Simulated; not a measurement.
# Pd2Ta, PBE: a self-consistent calculation at fixed positions

Program: an electronic-structure code (development build), plane waves with its own PAW datasets. The cell matches entry 1523675 of the Crystallography Open Database, at 0.992 times its volume per atom.

## Input

Lengths are in Å, energies in eV and positions fractional. Keys for the starting density, mixing and convergence are left out.

```yaml
crystal:
  lattice:
    - [0.0, 0.0, 3.780361]
    - [2.888635, 0.0, 0.0]
    - [1.444317, 4.187822, -1.890181]
  atoms:
    - { symbol: Pd, position: [0.339, 0.661, 0.678] }
    - { symbol: Pd, position: [0.661, 0.339, 0.322] }
    - { symbol: Ta, position: [0.0, 0.0, 0.0] }
kpoints:
  mp_grid: { grid: [5, 7, 4], shift: [0.0, 0.0, 0.5] }
magnetization:
  spin_polarized: false
scf:
  occupations: { method: fermi_dirac }
  lower_state_search: "off"
hamiltonian:
  pseudopotentials: { kind: paw }
  xc: pbe
basis:
  ecutwfc: 420
```

## Result

- Free energy: -23879.2869 eV per cell, -7959.7623 eV per atom (its zero depends on the PAW datasets)
- Energy extrapolated to zero smearing: -23879.2574 eV per cell
- Valence electrons: 49
- k-points at the start of the run: 70
- Spin: not polarised

Electrons near each atom are the smooth valence density's integral over a sphere (radii in Å: Pd 1.40, Ta 1.40). The spheres may overlap, only waves up to 11 Å⁻¹ are summed, and the values aren't ionic charges.

| Atom | Electrons |
|---|---|
| Pd 1 | 17.58 |
| Pd 2 | 17.58 |
| Ta 3 | 11.27 |

Long-wave Fourier components of the smooth valence density, as its integral over the cell times exp(-iG·r), in electrons:

| h k l | d, Å | Re | Im |
|---|---|---|---|
| 0 0 1 | 4.188 | -3.53 | 0.00 |
| 1 0 0 | 3.446 | -6.06 | 0.00 |
| 1 0 -1 | 3.446 | -6.06 | 0.00 |
| 0 1 0 | 2.731 | -5.66 | 0.00 |
| 0 1 1 | 2.731 | -5.65 | 0.00 |
| 1 -1 -1 | 2.295 | 22.2 | 0.00 |
| 1 1 0 | 2.295 | 22.2 | 0.00 |
| 1 0 -2 | 2.246 | 21.5 | 0.00 |
| 1 0 1 | 2.246 | 21.5 | 0.00 |
| 0 0 2 | 2.094 | -6.01 | 0.00 |
| 1 -1 -2 | 2.013 | -3.03 | 0.00 |
| 1 1 -1 | 2.013 | -3.03 | 0.00 |
| 1 -1 0 | 2.013 | -3.03 | 0.00 |
| 1 1 1 | 2.013 | -3.03 | 0.00 |

This state isn't known to be the ground state.
